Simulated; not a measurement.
# Sr2F2Zn2P2, PBE: a self-consistent calculation at fixed positions

Program: an electronic-structure code (development build), plane waves with its own PAW datasets. The cell is strained, with displaced atoms. It was generated, and needn't be a real material.

## Input

Lengths are in Å, energies in eV and positions fractional. Keys for the starting density, mixing and convergence are left out.

```yaml
crystal:
  lattice:
    - [4.066418, 0.08775, 0.06019]
    - [0.08775, 3.990852, 0.016902]
    - [0.134538, 0.037781, 9.229368]
  atoms:
    - { symbol: Sr, position: [0.256494, 0.232547, 0.339183], spin: 0.125 }
    - { symbol: Sr, position: [0.726433, 0.760678, 0.663924], spin: 0.125 }
    - { symbol: F, position: [0.286761, 0.759036, 0.509019], spin: 0.125 }
    - { symbol: F, position: [0.744109, 0.228525, 0.50202], spin: 0.125 }
    - { symbol: Zn, position: [0.258332, 0.722877, 0.993177], spin: 0.125 }
    - { symbol: Zn, position: [0.755299, 0.26977, 0.005631], spin: 0.125 }
    - { symbol: P, position: [0.763838, 0.758596, 0.151003], spin: 0.125 }
    - { symbol: P, position: [0.26919, 0.263313, 0.849302], spin: 0.125 }
kpoints:
  mp_grid: { grid: [5, 5, 2], shift: [0.5, 0.0, 0.5] }
magnetization:
  spin_polarized: true
scf:
  occupations: { method: fermi_dirac, width: 0.0498 }
hamiltonian:
  pseudopotentials: { kind: paw }
  xc: pbe
basis:
  ecutwfc: 420
total_charge: 1.0
```

## Result

- Free energy: -16871.6006 eV per cell, -2108.9501 eV per atom (its zero depends on the PAW datasets)
- Energy extrapolated to zero smearing: -16871.5852 eV per cell
- Valence electrons: 67
- k-points at the start of the run: 25
- Spin: collinear, with every site's spin moment under 0.01 μB

Electrons near each atom are the smooth valence density's integral over a sphere (radii in Å: Sr 1.40, F 0.96, Zn 1.40, P 1.39). The spheres may overlap, only waves up to 11 Å⁻¹ are summed, and the values aren't ionic charges.

| Atom | Electrons |
|---|---|
| Sr 1 | 7.98 |
| Sr 2 | 8.02 |
| F 3 | 6.71 |
| F 4 | 6.70 |
| Zn 5 | 11.42 |
| Zn 6 | 11.39 |
| P 7 | 4.46 |
| P 8 | 4.50 |

Long-wave Fourier components of the smooth valence density, as its integral over the cell times exp(-iG·r), in electrons:

| h k l | d, Å | Re | Im |
|---|---|---|---|
| 0 0 1 | 9.226 | 4.95 | 0.66 |
| 0 0 2 | 4.613 | 24.7 | -0.64 |
| 1 0 0 | 4.062 | -3.15 | 0.14 |
| 0 1 0 | 3.988 | -0.63 | 0.02 |
| 1 0 1 | 3.758 | -2.59 | -1.15 |
| 1 0 -1 | 3.679 | 6.45 | 1.05 |
| 0 1 1 | 3.671 | -11.0 | -0.52 |
| 0 1 -1 | 3.651 | 2.02 | 0.47 |
| 1 0 2 | 3.094 | 11.8 | 0.19 |
| 0 0 3 | 3.075 | 11.7 | 1.09 |
| 0 1 2 | 3.028 | 9.18 | -0.41 |
| 0 1 -2 | 3.006 | -12.6 | -0.09 |
| 1 0 -2 | 3.006 | -13.7 | -0.12 |
| 1 1 0 | 2.910 | 14.7 | -1.01 |

This state isn't known to be the ground state.
